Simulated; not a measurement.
# CaAu2Si2C, a composed functional: a self-consistent calculation at fixed positions

Program: an electronic-structure code (development build), plane waves with its own PAW datasets. The cell is a crystal's, with a point defect. It was generated, and needn't be a real material.

## Input

Lengths are in Å, energies in eV and positions fractional. Keys for the starting density, mixing and convergence are left out.

```yaml
crystal:
  lattice:
    - [0.05333, 4.432444, 0.044912]
    - [4.252814, 0.05333, 0.0115]
    - [2.139736, 2.190802, -5.093524]
  atoms:
    - { symbol: Ca, position: [0.009367, 0.041579, 0.979369] }
    - { symbol: Au, position: [0.785936, 0.253128, 0.477888] }
    - { symbol: Au, position: [0.283391, 0.784356, 0.45717] }
    - { symbol: Si, position: [0.339497, 0.370564, 0.306677] }
    - { symbol: Si, position: [0.620444, 0.694415, 0.712873] }
    - { symbol: C, position: [0.530207, 0.9197, 0.911189] }
kpoints:
  mp_grid: { grid: [5, 5, 4], shift: [0.0, 0.5, 0.5] }
magnetization:
  spin_polarized: false
scf:
  occupations: { method: fermi_dirac }
  lower_state_search: "off"
hamiltonian:
  pseudopotentials: { kind: paw }
  xc: { exchange: r2scan, correlation: pbesol }
basis:
  ecutwfc: 500
```

## Result

- Free energy: -29711.6247 eV per cell, -4951.9375 eV per atom (its zero depends on the PAW datasets)
- Energy extrapolated to zero smearing: -29711.5982 eV per cell
- Valence electrons: 60
- k-points at the start of the run: 50
- Spin: not polarised

Electrons near each atom are the smooth valence density's integral over a sphere (radii in Å: Ca 1.40, Au 1.40, Si 1.40, C 1.06). The spheres may overlap, only waves up to 11 Å⁻¹ are summed, and the values aren't ionic charges.

| Atom | Electrons |
|---|---|
| Ca 1 | 8.60 |
| Au 2 | 18.34 |
| Au 3 | 18.33 |
| Si 4 | 4.08 |
| Si 5 | 4.28 |
| C 6 | 3.92 |

Long-wave Fourier components of the smooth valence density, as its integral over the cell times exp(-iG·r), in electrons:

| h k l | d, Å | Re | Im |
|---|---|---|---|
| 0 0 1 | 5.121 | -21.8 | -3.53 |
| 1 0 0 | 4.097 | 1.59 | -0.21 |
| 1 0 1 | 4.037 | -0.27 | -0.72 |
| 0 1 0 | 3.934 | 10.2 | -0.19 |
| 0 1 1 | 3.920 | 4.95 | 2.36 |
| 1 1 1 | 3.106 | -17.6 | -0.19 |
| 1 -1 0 | 3.031 | -17.8 | 5.84 |
| 1 0 -1 | 2.731 | 5.88 | 0.40 |
| 1 0 2 | 2.678 | 7.84 | -0.26 |
| 1 1 0 | 2.677 | 22.0 | -9.17 |
| 0 1 -1 | 2.668 | 5.30 | -1.12 |
| 0 1 2 | 2.656 | 5.58 | 1.61 |
| 1 1 2 | 2.635 | 24.9 | -0.71 |
| 1 -1 -1 | 2.620 | 23.6 | -4.05 |

This state isn't known to be the ground state.
